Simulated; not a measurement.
# Bi8Pd4O16, PBE: a self-consistent calculation at fixed positions

Program: an electronic-structure code (development build), plane waves with its own PAW datasets. The cell is a slab in vacuum. It was generated, and needn't be a real material.

## Input

Lengths are in Å, energies in eV and positions fractional. Keys for the starting density, mixing and convergence are left out.

```yaml
crystal:
  lattice:
    - [6.491806, 0.0, 0.0]
    - [-1.136476, 6.714371, 0.0]
    - [0.0, 0.0, 19.750027]
  atoms:
    - { symbol: Bi, position: [0.093026, 0.226926, 0.199113] }
    - { symbol: Bi, position: [0.445492, 0.904834, 0.447049] }
    - { symbol: Bi, position: [0.728389, 0.612099, 0.174286] }
    - { symbol: Bi, position: [0.027168, 0.29956, 0.40296] }
    - { symbol: Bi, position: [0.22358, 0.480564, 0.0499] }
    - { symbol: Bi, position: [0.531938, 0.112884, 0.298407] }
    - { symbol: Bi, position: [0.607418, 0.024556, 0.081054] }
    - { symbol: Bi, position: [0.927978, 0.691243, 0.336774] }
    - { symbol: Pd, position: [0.224043, 0.760052, 0.179977] }
    - { symbol: Pd, position: [0.57355, 0.429238, 0.415783] }
    - { symbol: Pd, position: [0.085234, 0.936755, 0.041066] }
    - { symbol: Pd, position: [0.402337, 0.600526, 0.28902] }
    - { symbol: O, position: [0.37593, 0.047455, 0.182099] }
    - { symbol: O, position: [0.64798, 0.710937, 0.434089] }
    - { symbol: O, position: [0.969408, 0.844096, 0.219211] }
    - { symbol: O, position: [0.343167, 0.512729, 0.460357] }
    - { symbol: O, position: [0.072216, 0.504961, 0.125887] }
    - { symbol: O, position: [0.424748, 0.164986, 0.3746] }
    - { symbol: O, position: [0.423335, 0.702757, 0.104402] }
    - { symbol: O, position: [0.78102, 0.389859, 0.364893] }
    - { symbol: O, position: [0.733306, 0.809486, 0.058638] }
    - { symbol: O, position: [0.07316, 0.46178, 0.308467] }
    - { symbol: O, position: [0.00474, 0.16627, 0.086403] }
    - { symbol: O, position: [0.316915, 0.830388, 0.326966] }
    - { symbol: O, position: [0.335571, 0.0997, 0.020769] }
    - { symbol: O, position: [0.623434, 0.740207, 0.260178] }
    - { symbol: O, position: [0.451236, 0.37042, 0.23776] }
    - { symbol: O, position: [0.774273, 0.077558, 0.479068] }
kpoints:
  mp_grid: { grid: [3, 3, 1], shift: [0.0, 0.0, 0.0] }
magnetization:
  spin_polarized: false
scf:
  occupations: { method: fermi_dirac }
  lower_state_search: "off"
hamiltonian:
  pseudopotentials: { kind: paw }
  xc: pbe
basis:
  ecutwfc: 420
```

## Result

- Free energy: -136110.1670 eV per cell, -4861.0774 eV per atom (its zero depends on the PAW datasets)
- Energy extrapolated to zero smearing: -136110.0243 eV per cell
- Valence electrons: 288
- k-points at the start of the run: 5
- Spin: not polarised

Electrons near each atom are the smooth valence density's integral over a sphere (radii in Å: Bi 1.40, Pd 1.40, O 0.95). The spheres may overlap, only waves up to 11 Å⁻¹ are summed, and the values aren't ionic charges.

| Atom | Electrons |
|---|---|
| Bi 1 | 12.56 |
| Bi 2 | 12.76 |
| Bi 3 | 12.75 |
| Bi 4 | 12.91 |
| Bi 5 | 13.20 |
| Bi 6 | 13.50 |
| Bi 7 | 13.08 |
| Bi 8 | 12.81 |
| Pd 9 | 17.58 |
| Pd 10 | 18.36 |
| Pd 11 | 17.53 |
| Pd 12 | 18.51 |
| O 13 | 5.56 |
| O 14 | 5.67 |
| O 15 | 5.62 |
| O 16 | 5.53 |
| O 17 | 5.83 |
| O 18 | 5.98 |
| O 19 | 5.67 |
| O 20 | 5.99 |
| O 21 | 5.72 |
| O 22 | 5.74 |
| O 23 | 5.61 |
| O 24 | 5.68 |
| O 25 | 5.60 |
| O 26 | 5.89 |
| O 27 | 5.66 |
| O 28 | 5.40 |

Long-wave Fourier components of the smooth valence density, as its integral over the cell times exp(-iG·r), in electrons:

| h k l | d, Å | Re | Im |
|---|---|---|---|
| 0 0 1 | 19.750 | 4.17 | -187 |
| 0 0 2 | 9.875 | -5.73 | 3.63 |
| 0 1 0 | 6.714 | -7.52 | 21.6 |
| 0 0 3 | 6.583 | 11.6 | -61.2 |
| 1 0 0 | 6.401 | -23.2 | -28.0 |
| 0 1 1 | 6.357 | 47.8 | 32.3 |
| 0 1 -1 | 6.357 | 8.55 | -1.62 |
| 1 0 1 | 6.089 | 13.9 | -11.4 |
| 1 0 -1 | 6.089 | 50.7 | -42.5 |
| 0 1 2 | 5.553 | 43.1 | -41.8 |
| 0 1 -2 | 5.553 | 5.28 | 11.0 |
| 1 0 2 | 5.371 | -17.1 | -21.0 |
| 1 0 -2 | 5.371 | 21.5 | 31.9 |
| 1 -1 0 | 5.075 | -3.30 | 10.0 |

This state isn't known to be the ground state.
